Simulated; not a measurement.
# B2LaCo3, PBE: a self-consistent calculation at fixed positions

Program: an electronic-structure code (development build), plane waves with its own PAW datasets. The cell is a known structure type with other elements put in, then strained and with its atoms displaced. It was generated, and needn't be a real material.

## Input

Lengths are in Å, energies in eV and positions fractional. Keys for the starting density, mixing and convergence are left out.

```yaml
crystal:
  lattice:
    - [4.945726, 0.060477, 0.014021]
    - [-2.420488, 4.62795, -0.062757]
    - [0.008463, -0.038855, 3.210446]
  atoms:
    - { symbol: B, position: [0.277618, 0.647952, 0.97969] }
    - { symbol: B, position: [0.657625, 0.315082, 0.055713] }
    - { symbol: La, position: [0.003745, 0.019251, 0.006442] }
    - { symbol: Co, position: [0.548916, 0.037042, 0.480554] }
    - { symbol: Co, position: [0.528758, 0.520336, 0.483403] }
    - { symbol: Co, position: [0.99019, 0.529606, 0.510099] }
kpoints:
  mp_grid: { grid: [4, 4, 6], shift: [0.0, 0.0, 0.0] }
magnetization:
  spin_polarized: false
scf:
  occupations: { method: fermi_dirac }
  lower_state_search: "off"
hamiltonian:
  pseudopotentials: { kind: paw }
  xc: pbe
basis:
  ecutwfc: 420
```

## Result

- Free energy: -21941.3098 eV per cell, -3656.8850 eV per atom (its zero depends on the PAW datasets)
- Energy extrapolated to zero smearing: -21941.2439 eV per cell
- Valence electrons: 68
- k-points at the start of the run: 52
- Spin: not polarised

Electrons near each atom are the smooth valence density's integral over a sphere (radii in Å: B 1.15, La 1.40, Co 1.39). The spheres may overlap, only waves up to 11 Å⁻¹ are summed, and the values aren't ionic charges.

| Atom | Electrons |
|---|---|
| B 1 | 2.75 |
| B 2 | 3.03 |
| La 3 | 8.47 |
| Co 4 | 17.09 |
| Co 5 | 17.05 |
| Co 6 | 17.28 |

Long-wave Fourier components of the smooth valence density, as its integral over the cell times exp(-iG·r), in electrons:

| h k l | d, Å | Re | Im |
|---|---|---|---|
| 0 1 0 | 4.656 | -10.1 | 0.09 |
| 1 0 0 | 4.410 | -8.58 | 7.52 |
| 1 -1 0 | 4.325 | -10.1 | -2.85 |
| 0 0 1 | 3.210 | -31.5 | -2.70 |
| 0 1 -1 | 2.673 | 14.8 | -0.45 |
| 1 1 0 | 2.657 | -5.47 | 4.32 |
| 0 1 1 | 2.613 | 12.9 | -2.37 |
| 1 0 -1 | 2.603 | 12.0 | -9.98 |
| 1 -2 0 | 2.602 | -7.65 | 2.73 |
| 1 -1 1 | 2.598 | 12.8 | 2.29 |
| 1 0 1 | 2.588 | 14.1 | -3.16 |
| 1 -1 -1 | 2.558 | 13.0 | 3.30 |
| 2 -1 0 | 2.472 | -6.94 | -4.23 |
| 0 2 0 | 2.328 | 31.5 | -12.3 |

This state isn't known to be the ground state.
